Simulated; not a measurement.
# Be2Si, PBE: a self-consistent calculation at fixed positions

Program: an electronic-structure code (development build), plane waves with its own PAW datasets. The cell is a known structure type with other elements put in, at an estimated volume. It was generated, and needn't be a real material.

## Input

Lengths are in Å, energies in eV and positions fractional. Keys for the starting density, mixing and convergence are left out.

```yaml
crystal:
  lattice:
    - [0.0, 2.6023, 2.6023]
    - [2.6023, 0.0, 2.6023]
    - [2.6023, 2.6023, 0.0]
  atoms:
    - { symbol: Be, position: [0.25, 0.25, 0.25] }
    - { symbol: Be, position: [0.75, 0.75, 0.75] }
    - { symbol: Si, position: [0.0, 0.0, 0.0] }
kpoints:
  mp_grid: { grid: [6, 6, 6], shift: [0.0, 0.0, 0.0] }
magnetization:
  spin_polarized: false
scf:
  occupations: { method: gaussian, width: 0.0223 }
  lower_state_search: "off"
hamiltonian:
  pseudopotentials: { kind: paw }
  xc: pbe
basis:
  ecutwfc: 420
```

## Result

- Free energy: -820.5806 eV per cell, -273.5269 eV per atom (its zero depends on the PAW datasets)
- Energy extrapolated to zero smearing: -820.5806 eV per cell
- Valence electrons: 8
- k-points at the start of the run: 16
- Spin: not polarised

Electrons near each atom are the smooth valence density's integral over a sphere (radii in Å: Be 1.31, Si 1.40). The spheres may overlap, only waves up to 11 Å⁻¹ are summed, and the values aren't ionic charges.

| Atom | Electrons |
|---|---|
| Be 1 | 2.14 |
| Be 2 | 2.14 |
| Si 3 | 3.85 |

Long-wave Fourier components of the smooth valence density, as its integral over the cell times exp(-iG·r), in electrons:

| h k l | d, Å | Re | Im |
|---|---|---|---|
| 0 0 1 | 3.005 | 1.14 | 0.00 |
| 0 1 0 | 3.005 | 1.14 | 0.00 |
| 1 0 0 | 3.005 | 1.14 | 0.00 |
| 1 1 1 | 3.005 | 1.14 | 0.00 |
| 0 1 1 | 2.602 | -0.02 | 0.00 |
| 1 0 1 | 2.602 | -0.02 | 0.00 |
| 1 1 0 | 2.602 | -0.02 | 0.00 |
| 0 1 -1 | 1.840 | -0.14 | 0.00 |
| 1 0 -1 | 1.840 | -0.14 | 0.00 |
| 1 1 2 | 1.840 | -0.14 | 0.00 |
| 1 2 1 | 1.840 | -0.14 | 0.00 |
| 1 -1 0 | 1.840 | -0.14 | 0.00 |
| 2 1 1 | 1.840 | -0.14 | 0.00 |
| 0 1 2 | 1.569 | -0.25 | 0.00 |

This state isn't known to be the ground state.
